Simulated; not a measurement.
# Bi2Zn2, PBE: a self-consistent calculation at fixed positions

Program: an electronic-structure code (development build), plane waves with its own PAW datasets. The cell is strained, with displaced atoms. It was generated, and needn't be a real material.

## Input

Lengths are in Å, energies in eV and positions fractional. Keys for the starting density, mixing and convergence are left out.

```yaml
crystal:
  lattice:
    - [2.186802, 3.920423, -0.164263]
    - [-2.238966, 3.95054, -0.110732]
    - [-0.086299, -0.255952, 7.253655]
  atoms:
    - { symbol: Bi, position: [0.35223, 0.306356, 0.370471] }
    - { symbol: Bi, position: [0.638152, 0.675231, 0.873938] }
    - { symbol: Zn, position: [0.320637, 0.29422, 0.991152] }
    - { symbol: Zn, position: [0.669571, 0.684646, 0.501799] }
kpoints:
  mp_grid: { grid: [5, 5, 3], shift: [0.5, 0.0, 0.0] }
magnetization:
  spin_polarized: false
scf:
  occupations: { method: cold, width: 0.0473 }
  lower_state_search: "off"
hamiltonian:
  pseudopotentials: { kind: paw }
  xc: pbe
basis:
  ecutwfc: 420
```

## Result

- Free energy: -31429.9421 eV per cell, -7857.4855 eV per atom (its zero depends on the PAW datasets)
- Energy extrapolated to zero smearing: -31429.9425 eV per cell
- Valence electrons: 54
- k-points at the start of the run: 38
- Spin: not polarised

Electrons near each atom are the smooth valence density's integral over a sphere (radii in Å: Bi 1.40, Zn 1.40). The spheres may overlap, only waves up to 11 Å⁻¹ are summed, and the values aren't ionic charges.

| Atom | Electrons |
|---|---|
| Bi 1 | 12.85 |
| Bi 2 | 12.89 |
| Zn 3 | 11.25 |
| Zn 4 | 11.21 |

Long-wave Fourier components of the smooth valence density, as its integral over the cell times exp(-iG·r), in electrons:

| h k l | d, Å | Re | Im |
|---|---|---|---|
| 0 0 1 | 7.239 | 0.19 | 0.55 |
| 1 1 0 | 3.928 | -22.3 | -2.10 |
| 0 1 0 | 3.880 | -14.3 | -0.88 |
| 1 0 0 | 3.831 | -20.9 | -0.63 |
| 0 0 2 | 3.619 | 17.7 | 19.6 |
| 1 1 -1 | 3.559 | -11.9 | 1.28 |
| 1 0 -1 | 3.467 | 9.94 | -5.73 |
| 0 1 -1 | 3.438 | 11.8 | -4.68 |
| 0 1 1 | 3.401 | -10.9 | -6.31 |
| 1 1 1 | 3.355 | 10.6 | 2.75 |
| 1 0 1 | 3.311 | -9.29 | -6.75 |
| 1 1 -2 | 2.760 | -10.5 | 5.87 |
| 1 0 -2 | 2.707 | -8.10 | 9.02 |
| 0 1 -2 | 2.664 | -6.34 | 5.60 |

This state isn't known to be the ground state.
